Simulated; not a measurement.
# NdRbF2, r2SCAN: a self-consistent calculation at fixed positions

Program: an electronic-structure code (development build), plane waves with its own PAW datasets. The cell is a known structure type with other elements put in, then strained and with its atoms displaced. It was generated, and needn't be a real material.

## Input

Lengths are in Å, energies in eV and positions fractional. Keys for the starting density, mixing and convergence are left out.

```yaml
crystal:
  lattice:
    - [1.774847, 3.189846, 0.002419]
    - [-1.807952, 3.208959, -0.017361]
    - [0.046521, -2.148412, 6.526411]
  atoms:
    - { symbol: Nd, position: [0.513586, 0.438905, 0.474612] }
    - { symbol: Rb, position: [0.067041, 0.026793, 0.937235] }
    - { symbol: F, position: [0.231418, 0.186989, 0.642573] }
    - { symbol: F, position: [0.745868, 0.801331, 0.347934] }
kpoints:
  mp_grid: { grid: [6, 6, 3], shift: [0.5, 0.0, 0.5] }
magnetization:
  spin_polarized: false
scf:
  occupations: { method: fermi_dirac }
  lower_state_search: standard
hamiltonian:
  pseudopotentials: { kind: paw }
  xc: r2scan
basis:
  ecutwfc: 500
```

## Result

- Free energy: -12242.9688 eV per cell, -3060.7422 eV per atom (its zero depends on the PAW datasets)
- Energy extrapolated to zero smearing: -12242.8125 eV per cell
- Valence electrons: 37
- k-points at the start of the run: 54
- Spin: not polarised

Electrons near each atom are the smooth valence density's integral over a sphere (radii in Å: Nd 1.40, Rb 1.40, F 0.96). The spheres may overlap, only waves up to 11 Å⁻¹ are summed, and the values aren't ionic charges.

| Atom | Electrons |
|---|---|
| Nd 1 | 11.90 |
| Rb 2 | 7.56 |
| F 3 | 6.80 |
| F 4 | 6.84 |

Long-wave Fourier components of the smooth valence density, as its integral over the cell times exp(-iG·r), in electrons:

| h k l | d, Å | Re | Im |
|---|---|---|---|
| 0 0 1 | 6.521 | -12.6 | 0.72 |
| 0 0 2 | 3.260 | 6.98 | 5.30 |
| 1 1 -1 | 3.160 | -1.98 | -4.39 |
| 0 1 0 | 3.095 | 1.65 | -3.22 |
| 1 0 0 | 3.077 | -2.53 | -1.15 |
| 1 1 0 | 3.037 | -0.05 | -1.44 |
| 0 1 -1 | 3.000 | -0.50 | -0.80 |
| 1 0 -1 | 2.959 | 0.20 | -4.91 |
| 1 1 -2 | 2.683 | 12.9 | -3.21 |
| 1 0 1 | 2.634 | 16.7 | 1.11 |
| 0 1 1 | 2.628 | 13.5 | 4.01 |
| 1 1 1 | 2.471 | 6.92 | -1.64 |
| 0 1 -2 | 2.463 | 4.59 | -3.01 |
| 1 0 -2 | 2.427 | 5.66 | -0.81 |

This state isn't known to be the ground state.
